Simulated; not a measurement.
# Ni4Os4As4, r2SCAN: a self-consistent calculation at fixed positions

Program: an electronic-structure code (development build), plane waves with its own PAW datasets. The cell is a known structure type with other elements put in, then strained and with its atoms displaced. It was generated, and needn't be a real material.

## Input

Lengths are in Å, energies in eV and positions fractional. Keys for the starting density, mixing and convergence are left out.

```yaml
crystal:
  lattice:
    - [5.885462, -0.128091, -0.015533]
    - [-0.08108, 3.724119, 0.075222]
    - [-0.018449, 0.141148, 7.163054]
  atoms:
    - { symbol: Ni, position: [0.870095, 0.25156, 0.067376] }
    - { symbol: Ni, position: [0.631124, 0.750382, 0.552823] }
    - { symbol: Ni, position: [0.352769, 0.244154, 0.432914] }
    - { symbol: Ni, position: [0.149388, 0.766569, 0.948465] }
    - { symbol: Os, position: [0.978686, 0.242278, 0.680341] }
    - { symbol: Os, position: [0.522576, 0.745383, 0.174079] }
    - { symbol: Os, position: [0.462214, 0.23638, 0.826287] }
    - { symbol: Os, position: [0.035176, 0.765126, 0.300551] }
    - { symbol: As, position: [0.236376, 0.248632, 0.137374] }
    - { symbol: As, position: [0.253692, 0.744445, 0.625591] }
    - { symbol: As, position: [0.758713, 0.272947, 0.375722] }
    - { symbol: As, position: [0.759855, 0.733922, 0.880324] }
kpoints:
  mp_grid: { grid: [3, 5, 3], shift: [0.5, 0.0, 0.0] }
magnetization:
  spin_polarized: false
scf:
  occupations: { method: fermi_dirac }
  lower_state_search: "off"
hamiltonian:
  pseudopotentials: { kind: paw }
  xc: r2scan
basis:
  ecutwfc: 500
```

## Result

- Free energy: -88426.5738 eV per cell, -7368.8811 eV per atom (its zero depends on the PAW datasets)
- Energy extrapolated to zero smearing: -88426.4273 eV per cell
- Valence electrons: 196
- k-points at the start of the run: 23
- Spin: not polarised

Electrons near each atom are the smooth valence density's integral over a sphere (radii in Å: Ni 1.38, Os 1.40, As 1.40). The spheres may overlap, only waves up to 11 Å⁻¹ are summed, and the values aren't ionic charges.

| Atom | Electrons |
|---|---|
| Ni 1 | 18.33 |
| Ni 2 | 18.08 |
| Ni 3 | 18.22 |
| Ni 4 | 18.27 |
| Os 5 | 14.92 |
| Os 6 | 14.92 |
| Os 7 | 14.87 |
| Os 8 | 15.11 |
| As 9 | 15.10 |
| As 10 | 14.76 |
| As 11 | 14.71 |
| As 12 | 14.67 |

Long-wave Fourier components of the smooth valence density, as its integral over the cell times exp(-iG·r), in electrons:

| h k l | d, Å | Re | Im |
|---|---|---|---|
| 0 0 1 | 7.159 | 2.22 | -4.62 |
| 1 0 0 | 5.881 | 2.34 | -4.85 |
| 1 0 -1 | 4.553 | 18.8 | 1.70 |
| 1 0 1 | 4.536 | 18.0 | -2.69 |
| 0 1 0 | 3.719 | 1.12 | -0.02 |
| 0 0 2 | 3.579 | 14.2 | -1.98 |
| 0 1 1 | 3.355 | -13.7 | 2.82 |
| 0 1 -1 | 3.248 | 16.1 | 1.00 |
| 1 -1 0 | 3.207 | 1.43 | -0.42 |
| 1 1 0 | 3.084 | 0.86 | -8.10 |
| 1 0 -2 | 3.063 | 3.67 | 5.85 |
| 1 0 2 | 3.052 | -9.55 | -1.44 |
| 1 -1 -1 | 2.967 | -7.94 | -1.85 |
| 2 0 0 | 2.941 | -15.5 | 1.31 |

This state isn't known to be the ground state.
